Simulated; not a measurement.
# Ge3U, PBE0: a self-consistent calculation at fixed positions

Program: an electronic-structure code (development build), plane waves with its own PAW datasets. The cell is a known structure type with other elements put in, at an estimated volume. It was generated, and needn't be a real material.

## Input

Lengths are in Å, energies in eV and positions fractional. Keys for the starting density, mixing and convergence are left out.

```yaml
crystal:
  lattice:
    - [4.217151, 0.0, 0.0]
    - [0.0, 4.217151, 0.0]
    - [0.0, 0.0, 4.217151]
  atoms:
    - { symbol: Ge, position: [0.0, 0.5, 0.5] }
    - { symbol: Ge, position: [0.5, 0.0, 0.5] }
    - { symbol: Ge, position: [0.5, 0.5, 0.0] }
    - { symbol: U, position: [0.0, 0.0, 0.0] }
kpoints:
  mp_grid: { grid: [3, 3, 3], shift: [0, 0, 0] }
magnetization:
  spin_polarized: false
scf:
  occupations: { method: gaussian, width: 0.0595 }
hamiltonian:
  pseudopotentials: { kind: paw }
  xc: pbe0
basis:
  ecutwfc: 420
```

## Result

The hybrid ran on the mesh above. Its free energy and density were then corrected to a 4×4×4 mesh, by adding the change that a PBE run showed between the two meshes.

- Free energy: -26974.5134 eV per cell, -6743.6283 eV per atom (its zero depends on the PAW datasets)
- Valence electrons: 56
- Spin: not polarised

Electrons near each atom are the smooth valence density's integral over a sphere (radii in Å: Ge 1.40, U 1.40). The spheres may overlap, only waves up to 11 Å⁻¹ are summed, and the values aren't ionic charges.

| Atom | Electrons |
|---|---|
| Ge 1 | 12.97 |
| Ge 2 | 12.97 |
| Ge 3 | 12.98 |
| U 4 | 10.83 |

Long-wave Fourier components of the smooth valence density, as the integral over the cell of the density times exp(-iG·r), in electrons:

| h k l | d, Å | Re | Im |
|---|---|---|---|
| 0 0 1 | 4.217 | -2.87 | 0.00 |
| 0 1 0 | 4.217 | -2.87 | 0.00 |
| 1 0 0 | 4.217 | -2.87 | 0.00 |
| 0 1 1 | 2.982 | -4.40 | 0.00 |
| 0 1 -1 | 2.982 | -4.40 | 0.00 |
| 1 0 1 | 2.982 | -4.40 | 0.00 |
| 1 0 -1 | 2.982 | -4.40 | 0.00 |
| 1 1 0 | 2.982 | -4.41 | 0.00 |
| 1 -1 0 | 2.982 | -4.38 | 0.00 |
| 1 1 1 | 2.435 | 28.8 | 0.00 |
| 1 1 -1 | 2.435 | 28.8 | 0.00 |
| 1 -1 1 | 2.435 | 28.9 | 0.00 |
| 1 -1 -1 | 2.435 | 28.9 | 0.00 |
| 0 0 2 | 2.109 | 25.1 | 0.00 |

This state isn't known to be the ground state.
